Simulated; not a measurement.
# S2CuSc, a composed functional: a self-consistent calculation at fixed positions

Program: an electronic-structure code (development build), plane waves with its own PAW datasets. The cell matches entry 1527295 of the Crystallography Open Database, at 0.968 times its volume per atom.

## Input

Lengths are in Å, energies in eV and positions fractional. Keys for the starting density, mixing and convergence are left out.

```yaml
crystal:
  lattice:
    - [3.69243794, 0.0, 0.0]
    - [-1.84621897, 3.19774244, 0.0]
    - [0.0, 0.0, 6.0312556]
  atoms:
    - { symbol: S, position: [0.3333, 0.6667, 0.776] }
    - { symbol: S, position: [0.6667, 0.3333, 0.2542] }
    - { symbol: Cu, position: [0.3333, 0.6667, 0.4126], spin: 1.0 }
    - { symbol: Sc, position: [0.0, 0.0, 0.0] }
kpoints:
  mp_grid: { grid: [3, 3, 2], shift: [0, 0, 0] }
magnetization:
  spin_polarized: true
scf:
  occupations: { method: cold, width: 0.0786 }
hamiltonian:
  pseudopotentials: { kind: paw }
  xc:
    exchange: pbe
    correlation: pbe
    exx: { coeff: 0.145, omega: 0.296 }
basis:
  ecutwfc: 420
```

## Result

The hybrid ran on the mesh above. Its free energy and density were then corrected to a 6×6×3 mesh, by adding the change that a PBE run showed between the two meshes.

- Free energy: -10570.6365 eV per cell, -2642.6591 eV per atom (its zero depends on the PAW datasets)
- Valence electrons: 42
- k-points at the start of the run: 8
- Spin: collinear, with every site's spin moment under 0.01 μB

Electrons near each atom are the smooth valence density's integral over a sphere (radii in Å: S 1.32, Cu 1.40, Sc 1.40). The spheres may overlap, only waves up to 11 Å⁻¹ are summed, and the values aren't ionic charges.

| Atom | Electrons |
|---|---|
| S 1 | 5.57 |
| S 2 | 5.57 |
| Cu 3 | 18.85 |
| Sc 4 | 9.60 |

Long-wave Fourier components of the smooth valence density, as its integral over the cell times exp(-iG·r), in electrons:

| h k l | d, Å | Re | Im |
|---|---|---|---|
| 0 0 1 | 6.031 | -5.14 | -9.17 |
| 1 -1 0 | 3.198 | -3.89 | 13.0 |
| 0 1 0 | 3.198 | -3.88 | 13.0 |
| 1 0 0 | 3.198 | -3.88 | -13.0 |
| 0 0 2 | 3.016 | 7.76 | 14.1 |
| 1 -1 1 | 2.825 | 14.1 | -6.36 |
| 1 -1 -1 | 2.825 | 9.46 | -13.8 |
| 0 1 1 | 2.825 | 14.1 | -6.36 |
| 0 1 -1 | 2.825 | 9.46 | -13.8 |
| 1 0 1 | 2.825 | 9.46 | 13.8 |
| 1 0 -1 | 2.825 | 14.1 | 6.36 |
| 1 -1 2 | 2.194 | -6.88 | -0.80 |
| 1 -1 -2 | 2.194 | 12.8 | 10.6 |
| 0 1 2 | 2.194 | -6.87 | -0.79 |

This state isn't known to be the ground state.
